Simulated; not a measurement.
# Bi2Pd4N8Hg2, a composed functional: a self-consistent calculation at fixed positions

Program: an electronic-structure code (development build), plane waves with its own PAW datasets. The cell is a slab in vacuum. It was generated, and needn't be a real material.

## Input

Lengths are in Å, energies in eV and positions fractional. Keys for the starting density, mixing and convergence are left out.

```yaml
crystal:
  lattice:
    - [4.33449, 0.0, 0.0]
    - [0.033987, -7.153162, 0.0]
    - [0.0, 0.0, 22.53559789]
  atoms:
    - { symbol: Bi, position: [0.528998, 0.246066, 0.37846018] }
    - { symbol: Bi, position: [0.529986, 0.741278, 0.54039283] }
    - { symbol: Pd, position: [0.989809, 0.98824, 0.61460579] }
    - { symbol: Pd, position: [0.995591, 0.984445, 0.44845865] }
    - { symbol: Pd, position: [0.020312, 0.496618, 0.45337845] }
    - { symbol: Pd, position: [0.013728, 0.483785, 0.61254113] }
    - { symbol: "N", position: [0.241753, 0.962602, 0.37864043] }
    - { symbol: "N", position: [0.220996, 0.236471, 0.4589738] }
    - { symbol: "N", position: [0.225999, 0.513152, 0.37718103] }
    - { symbol: "N", position: [0.232336, 0.22408, 0.61099739] }
    - { symbol: "N", position: [0.781843, 0.02024, 0.54520266] }
    - { symbol: "N", position: [0.769934, 0.723373, 0.62281897] }
    - { symbol: "N", position: [0.807432, 0.470843, 0.52740207] }
    - { symbol: "N", position: [0.784529, 0.730418, 0.44912675] }
    - { symbol: Hg, position: [0.519407, 0.258779, 0.53385817] }
    - { symbol: Hg, position: [0.477478, 0.744219, 0.37911092] }
kpoints:
  mp_grid: { grid: [4, 3, 1], shift: [0.0, 0.5, 0.0] }
magnetization:
  spin_polarized: false
scf:
  occupations: { method: fermi_dirac }
  lower_state_search: "off"
hamiltonian:
  pseudopotentials: { kind: paw }
  xc: { exchange: { b88: 0.49, slater: 0.51 }, correlation: lda }
efield:
  axis: 3
  dipole_correction: true
basis:
  ecutwfc: 420
```

## Result

- Free energy: -82884.0390 eV per cell, -5180.2524 eV per atom (its zero depends on the PAW datasets)
- Energy extrapolated to zero smearing: -82883.8551 eV per cell
- Valence electrons: 182
- k-points at the start of the run: 7
- Spin: not polarised

Electrons near each atom are the smooth valence density's integral over a sphere (radii in Å: Bi 1.40, Pd 1.40, N 1.02, Hg 1.40). The spheres may overlap, only waves up to 11 Å⁻¹ are summed, and the values aren't ionic charges.

| Atom | Electrons |
|---|---|
| Bi 1 | 12.77 |
| Bi 2 | 12.93 |
| Pd 3 | 17.63 |
| Pd 4 | 17.64 |
| Pd 5 | 18.02 |
| Pd 6 | 17.31 |
| N 7 | 4.92 |
| N 8 | 4.83 |
| N 9 | 4.82 |
| N 10 | 4.66 |
| N 11 | 4.90 |
| N 12 | 4.72 |
| N 13 | 4.95 |
| N 14 | 4.89 |
| Hg 15 | 19.07 |
| Hg 16 | 19.19 |

Long-wave Fourier components of the smooth valence density, as its integral over the cell times exp(-iG·r), in electrons:

| h k l | d, Å | Re | Im |
|---|---|---|---|
| 0 0 1 | 22.536 | -153 | -4.24 |
| 0 0 2 | 11.268 | 82.9 | 5.36 |
| 0 0 3 | 7.512 | -7.08 | -3.14 |
| 0 1 0 | 7.153 | -2.40 | 0.83 |
| 0 1 1 | 6.818 | 8.61 | 1.45 |
| 0 1 -1 | 6.818 | -3.59 | 1.03 |
| 0 1 2 | 6.039 | -12.7 | -6.22 |
| 0 1 -2 | 6.039 | 7.08 | -6.09 |
| 0 0 4 | 5.634 | -39.9 | 0.33 |
| 0 1 3 | 5.180 | 13.4 | 10.4 |
| 0 1 -3 | 5.180 | -6.90 | 11.3 |
| 0 0 5 | 4.507 | 45.0 | 0.04 |
| 0 1 4 | 4.426 | -11.0 | -11.4 |
| 0 1 -4 | 4.426 | 3.59 | -13.4 |

This state isn't known to be the ground state.
